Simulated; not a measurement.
# Na2Cl8Mn3, PBE: a self-consistent calculation at fixed positions

Program: an electronic-structure code (development build), plane waves with its own PAW datasets. The cell matches entry 2106618 of the Crystallography Open Database, at 0.976 times its volume per atom.

## Input

Lengths are in Å, energies in eV and positions fractional. Keys for the starting density, mixing and convergence are left out.

```yaml
crystal:
  lattice:
    - [7.394899, 0.0, 0.0]
    - [-3.697449, 6.404175, 0.0]
    - [-3.697449, 2.134725, 6.476554]
  atoms:
    - { symbol: Na, position: [0.157, 0.843, 0.471] }
    - { symbol: Na, position: [0.843, 0.157, 0.529] }
    - { symbol: Cl, position: [0.9039, 0.0961, 0.2156] }
    - { symbol: Cl, position: [0.9039, 0.5922, 0.2156] }
    - { symbol: Cl, position: [0.4078, 0.0961, 0.2156] }
    - { symbol: Cl, position: [0.0961, 0.9039, 0.7844] }
    - { symbol: Cl, position: [0.5922, 0.9039, 0.7844] }
    - { symbol: Cl, position: [0.0961, 0.4078, 0.7844] }
    - { symbol: Mn, position: [0.5, 0.0, 0.0] }
    - { symbol: Mn, position: [0.0, 0.5, 0.0] }
    - { symbol: Mn, position: [0.5, 0.5, 0.0] }
    - { symbol: Cl, position: [0.4072, 0.5928, 0.2216] }
    - { symbol: Cl, position: [0.5928, 0.4072, 0.7784] }
kpoints:
  mp_grid: { grid: [3, 3, 3], shift: [0.0, 0.0, 0.5] }
magnetization:
  spin_polarized: false
scf:
  occupations: { method: methfessel_paxton, width: 0.0317 }
  lower_state_search: "off"
hamiltonian:
  pseudopotentials: { kind: paw }
  xc: pbe
basis:
  ecutwfc: 420
```

## Result

- Free energy: -23313.7028 eV per cell, -1793.3618 eV per atom (its zero depends on the PAW datasets)
- Energy extrapolated to zero smearing: -23313.7009 eV per cell
- Valence electrons: 119
- k-points at the start of the run: 6
- Spin: not polarised

Electrons near each atom are the smooth valence density's integral over a sphere (radii in Å: Na 1.40, Cl 1.28, Mn 1.40). The spheres may overlap, only waves up to 11 Å⁻¹ are summed, and the values aren't ionic charges.

| Atom | Electrons |
|---|---|
| Na 1 | 8.25 |
| Na 2 | 8.25 |
| Cl 3 | 6.20 |
| Cl 4 | 6.20 |
| Cl 5 | 6.20 |
| Cl 6 | 6.20 |
| Cl 7 | 6.20 |
| Cl 8 | 6.20 |
| Mn 9 | 14.01 |
| Mn 10 | 14.01 |
| Mn 11 | 14.01 |
| Cl 12 | 6.16 |
| Cl 13 | 6.16 |

Long-wave Fourier components of the smooth valence density, as its integral over the cell times exp(-iG·r), in electrons:

| h k l | d, Å | Re | Im |
|---|---|---|---|
| 0 0 1 | 6.477 | 34.8 | 0.00 |
| 0 1 0 | 6.082 | -4.74 | 0.00 |
| 1 0 0 | 6.082 | -4.74 | 0.00 |
| 1 -1 -1 | 6.082 | -4.74 | 0.00 |
| 1 0 -1 | 5.347 | -19.3 | 0.00 |
| 0 1 1 | 5.347 | -19.3 | 0.00 |
| 1 -1 0 | 5.347 | -19.3 | 0.00 |
| 0 1 -1 | 3.870 | -21.1 | 0.00 |
| 1 0 1 | 3.870 | -21.1 | 0.00 |
| 1 -1 -2 | 3.870 | -21.1 | 0.00 |
| 2 -1 -1 | 3.697 | 2.83 | 0.00 |
| 1 1 0 | 3.697 | 2.83 | 0.00 |
| 1 -2 -1 | 3.697 | 2.83 | 0.00 |
| 0 1 2 | 3.322 | -7.96 | 0.00 |

This state isn't known to be the ground state.
